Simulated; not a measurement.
# PdSr2O3, a composed functional: a self-consistent calculation at fixed positions

Program: an electronic-structure code (development build), plane waves with its own PAW datasets. The cell is strained, with displaced atoms. It was generated, and needn't be a real material.

## Input

Lengths are in Å, energies in eV and positions fractional. Keys for the starting density, mixing and convergence are left out.

```yaml
crystal:
  lattice:
    - [-0.012839, 4.073735, 0.021099]
    - [3.672268, -0.011394, -0.049747]
    - [1.920091, 1.997151, -6.460303]
  atoms:
    - { symbol: Pd, position: [0.499097, 0.979232, 0.994484], spin: 1.0 }
    - { symbol: Sr, position: [0.151925, 0.687727, 0.691908] }
    - { symbol: Sr, position: [0.822354, 0.302698, 0.309801] }
    - { symbol: O, position: [0.300834, 0.754433, 0.332414] }
    - { symbol: O, position: [0.674477, 0.184394, 0.652106] }
    - { symbol: O, position: [0.951179, 0.006694, 0.032424] }
kpoints:
  mp_grid: { grid: [3, 3, 2], shift: [0, 0, 0] }
magnetization:
  spin_polarized: true
scf:
  occupations: { method: fermi_dirac }
hamiltonian:
  pseudopotentials: { kind: paw }
  xc: { exchange: pbe, correlation: pbe, exx: { coeff: 0.281 } }
basis:
  ecutwfc: 420
```

## Result

The hybrid ran on the mesh above. Its free energy and density were then corrected to a 5×5×3 mesh, by adding the change that a PBE run showed between the two meshes.

- Free energy: -15774.8594 eV per cell, -2629.1432 eV per atom (its zero depends on the PAW datasets)
- Valence electrons: 56
- k-points at the start of the run: 10
- Spin: collinear, with every site's spin moment under 0.01 μB

Electrons near each atom are the smooth valence density's integral over a sphere (radii in Å: Pd 1.40, Sr 1.40, O 0.95). The spheres may overlap, only waves up to 11 Å⁻¹ are summed, and the values aren't ionic charges.

| Atom | Electrons |
|---|---|
| Pd 1 | 17.35 |
| Sr 2 | 8.05 |
| Sr 3 | 8.16 |
| O 4 | 5.62 |
| O 5 | 5.64 |
| O 6 | 5.70 |

Long-wave Fourier components of the smooth valence density, as the integral over the cell of the density times exp(-iG·r), in electrons:

| h k l | d, Å | Re | Im |
|---|---|---|---|
| 0 0 1 | 6.444 | 9.71 | -0.94 |
| 1 0 0 | 3.896 | -6.59 | 1.73 |
| 1 0 1 | 3.873 | -6.96 | -0.26 |
| 0 1 1 | 3.557 | 16.2 | 2.43 |
| 0 1 0 | 3.505 | 15.8 | 1.73 |
| 0 0 2 | 3.222 | 5.02 | -1.28 |
| 1 0 -1 | 2.971 | -7.68 | 2.07 |
| 1 0 2 | 2.941 | -6.72 | -0.39 |
| 0 1 2 | 2.830 | 14.1 | -2.00 |
| 0 1 -1 | 2.754 | 15.3 | 0.83 |
| 1 -1 0 | 2.735 | -23.1 | 3.35 |
| 1 1 1 | 2.719 | -21.5 | -4.87 |
| 1 -1 -1 | 2.543 | -1.93 | 3.28 |
| 1 1 2 | 2.517 | -3.88 | -2.04 |

This state isn't known to be the ground state.
